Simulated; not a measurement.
# In2Si2O7Se, r2SCAN: a self-consistent calculation at fixed positions

Program: an electronic-structure code (development build), plane waves with its own PAW datasets. The cell is a crystal's, with a point defect. It was generated, and needn't be a real material.

## Input

Lengths are in Å, energies in eV and positions fractional. Keys for the starting density, mixing and convergence are left out.

```yaml
crystal:
  lattice:
    - [3.52844, 4.487571, 0.017204]
    - [3.663716, -4.591748, 0.019915]
    - [1.118403, -0.015126, -4.905905]
  atoms:
    - { symbol: In, position: [0.346724, 0.72227, 0.99149] }
    - { symbol: In, position: [0.675838, 0.272413, 0.002944] }
    - { symbol: Si, position: [0.197449, 0.201573, 0.62389] }
    - { symbol: Si, position: [0.755645, 0.775459, 0.4147] }
    - { symbol: O, position: [0.032083, 0.992467, 0.505538] }
    - { symbol: O, position: [0.388443, 0.38539, 0.308587] }
    - { symbol: O, position: [0.627176, 0.602388, 0.705916] }
    - { symbol: O, position: [0.377484, 0.098253, 0.762707] }
    - { symbol: O, position: [0.924773, 0.593295, 0.215341] }
    - { symbol: O, position: [0.578812, 0.920996, 0.254892] }
    - { symbol: O, position: [0.101915, 0.385433, 0.741957] }
    - { symbol: Se, position: [0.69483, 0.253969, 0.511443] }
kpoints:
  mp_grid: { grid: [4, 3, 4], shift: [0.5, 0.5, 0.0] }
magnetization:
  spin_polarized: false
scf:
  occupations: { method: fermi_dirac }
hamiltonian:
  pseudopotentials: { kind: paw }
  xc: r2scan
total_charge: -2
basis:
  ecutwfc: 500
```

## Result

- Free energy: -21939.3825 eV per cell, -1828.2819 eV per atom (its zero depends on the PAW datasets)
- Energy extrapolated to zero smearing: -21939.3339 eV per cell
- Valence electrons: 94
- k-points at the start of the run: 24
- Spin: not polarised

Electrons near each atom are the smooth valence density's integral over a sphere (radii in Å: In 1.40, Si 1.40, O 0.95, Se 1.40). The spheres may overlap, only waves up to 11 Å⁻¹ are summed, and the values aren't ionic charges.

| Atom | Electrons |
|---|---|
| In 1 | 11.47 |
| In 2 | 11.64 |
| Si 3 | 8.20 |
| Si 4 | 5.34 |
| O 5 | 5.91 |
| O 6 | 5.75 |
| O 7 | 5.87 |
| O 8 | 6.04 |
| O 9 | 5.66 |
| O 10 | 5.86 |
| O 11 | 5.97 |
| Se 12 | 15.50 |

Long-wave Fourier components of the smooth valence density, as its integral over the cell times exp(-iG·r), in electrons:

| h k l | d, Å | Re | Im |
|---|---|---|---|
| 0 1 0 | 5.631 | -5.19 | -15.4 |
| 1 0 0 | 5.476 | -16.7 | 11.3 |
| 0 0 1 | 4.912 | -4.58 | 2.32 |
| 1 -1 0 | 4.538 | -15.2 | -5.52 |
| 0 1 1 | 4.069 | 1.38 | 13.0 |
| 1 0 1 | 4.010 | -1.16 | -9.15 |
| 1 1 0 | 3.509 | 11.4 | 1.04 |
| 0 1 -1 | 3.418 | -12.6 | 12.2 |
| 1 0 -1 | 3.382 | -12.2 | -9.93 |
| 1 -1 1 | 3.334 | -11.3 | 7.45 |
| 1 -1 -1 | 3.333 | -12.2 | 2.35 |
| 1 1 1 | 3.203 | 10.4 | -2.76 |
| 0 2 0 | 2.816 | -13.3 | 0.30 |
| 1 -2 0 | 2.808 | 11.0 | -10.1 |

This state isn't known to be the ground state.
